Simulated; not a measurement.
# InMg2, a composed functional: a self-consistent calculation at fixed positions

Program: an electronic-structure code (development build), plane waves with its own PAW datasets. The cell is a known structure type with other elements put in, at an estimated volume. It was generated, and needn't be a real material.

## Input

Lengths are in Å, energies in eV and positions fractional. Keys for the starting density, mixing and convergence are left out.

```yaml
crystal:
  lattice:
    - [0.0, 3.256151, 3.256151]
    - [3.256151, 0.0, 3.256151]
    - [3.256151, 3.256151, 0.0]
  atoms:
    - { symbol: In, position: [0.0, 0.0, 0.0] }
    - { symbol: Mg, position: [0.25, 0.25, 0.25] }
    - { symbol: Mg, position: [0.75, 0.75, 0.75] }
kpoints:
  mp_grid: { grid: [5, 5, 5], shift: [0.0, 0.0, 0.0] }
magnetization:
  spin_polarized: false
scf:
  occupations: { method: fermi_dirac }
  lower_state_search: "off"
hamiltonian:
  pseudopotentials: { kind: paw }
  xc: { exchange: rpw86, correlation: lyp }
basis:
  ecutwfc: 420
```

## Result

- Free energy: -9511.3885 eV per cell, -3170.4628 eV per atom (its zero depends on the PAW datasets)
- Energy extrapolated to zero smearing: -9511.3681 eV per cell
- Valence electrons: 33
- k-points at the start of the run: 10
- Spin: not polarised

Electrons near each atom are the smooth valence density's integral over a sphere (radii in Å: In 1.40, Mg 1.40). The spheres may overlap, only waves up to 11 Å⁻¹ are summed, and the values aren't ionic charges.

| Atom | Electrons |
|---|---|
| In 1 | 11.78 |
| Mg 2 | 9.00 |
| Mg 3 | 9.00 |

Long-wave Fourier components of the smooth valence density, as the integral over the cell of the density times exp(-iG·r), in electrons:

| h k l | d, Å | Re | Im |
|---|---|---|---|
| 0 0 1 | 3.760 | 9.07 | 0.00 |
| 0 1 0 | 3.760 | 9.07 | 0.00 |
| 1 0 0 | 3.760 | 9.07 | 0.00 |
| 1 1 1 | 3.760 | 9.07 | 0.00 |
| 0 1 1 | 3.256 | -6.58 | 0.00 |
| 1 0 1 | 3.256 | -6.58 | 0.00 |
| 1 1 0 | 3.256 | -6.58 | 0.00 |
| 0 1 -1 | 2.302 | 18.1 | 0.00 |
| 1 0 -1 | 2.302 | 18.1 | 0.00 |
| 1 1 2 | 2.302 | 18.1 | 0.00 |
| 1 2 1 | 2.302 | 18.1 | 0.00 |
| 1 -1 0 | 2.302 | 18.1 | 0.00 |
| 2 1 1 | 2.302 | 18.1 | 0.00 |
| 0 1 2 | 1.964 | 4.47 | 0.00 |

This state isn't known to be the ground state.
